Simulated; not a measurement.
# CoMo2B2, r2SCAN: a self-consistent calculation at fixed positions

Program: an electronic-structure code (development build), plane waves with its own PAW datasets. The cell is a known structure type with other elements put in, then strained and with its atoms displaced. It was generated, and needn't be a real material.

## Input

Lengths are in Å, energies in eV and positions fractional. Keys for the starting density, mixing and convergence are left out.

```yaml
crystal:
  lattice:
    - [-0.004255, -0.080559, 3.142006]
    - [3.405039, -2.268574, 1.623905]
    - [3.466982, 2.35821, -1.633366]
  atoms:
    - { symbol: Co, position: [0.989313, 0.030326, 0.933838] }
    - { symbol: Mo, position: [0.484765, 0.761207, 0.659597] }
    - { symbol: Mo, position: [0.454157, 0.315201, 0.258242] }
    - { symbol: B, position: [0.838625, 0.766037, 0.300081] }
    - { symbol: B, position: [0.163413, 0.333336, 0.712052] }
kpoints:
  mp_grid: { grid: [7, 5, 5], shift: [0.0, 0.5, 0.0] }
magnetization:
  spin_polarized: false
scf:
  occupations: { method: gaussian, width: 0.0123 }
  lower_state_search: "off"
hamiltonian:
  pseudopotentials: { kind: paw }
  xc: r2scan
basis:
  ecutwfc: 500
```

## Result

- Free energy: -15380.5009 eV per cell, -3076.1002 eV per atom (its zero depends on the PAW datasets)
- Energy extrapolated to zero smearing: -15380.5008 eV per cell
- Valence electrons: 51
- k-points at the start of the run: 88
- Spin: not polarised

Electrons near each atom are the smooth valence density's integral over a sphere (radii in Å: Co 1.39, Mo 1.40, B 1.15). The spheres may overlap, only waves up to 11 Å⁻¹ are summed, and the values aren't ionic charges.

| Atom | Electrons |
|---|---|
| Co 1 | 17.93 |
| Mo 2 | 13.31 |
| Mo 3 | 13.12 |
| B 4 | 3.36 |
| B 5 | 3.43 |

Long-wave Fourier components of the smooth valence density, as the integral over the cell of the density times exp(-iG·r), in electrons:

| h k l | d, Å | Re | Im |
|---|---|---|---|
| 0 0 1 | 3.834 | 6.18 | 4.23 |
| 0 1 0 | 3.744 | 9.90 | -1.67 |
| 0 1 1 | 3.435 | 0.68 | 1.53 |
| 1 0 -1 | 2.857 | 14.9 | -4.70 |
| 1 1 0 | 2.853 | 11.0 | -0.80 |
| 1 1 -1 | 2.646 | -2.44 | -2.11 |
| 1 0 0 | 2.523 | 0.32 | -1.63 |
| 0 1 -1 | 2.270 | 16.6 | -10.8 |
| 1 0 -2 | 2.113 | 13.9 | -9.25 |
| 1 2 0 | 2.080 | 17.8 | -5.47 |
| 0 1 2 | 2.066 | 13.8 | 7.86 |
| 1 1 1 | 2.046 | 18.1 | 4.28 |
| 0 2 1 | 2.024 | 14.7 | -0.74 |
| 1 -1 -1 | 2.021 | 17.2 | -0.08 |

This state isn't known to be the ground state. Spin polarisation was switched off, and a magnetic state may lie much lower.
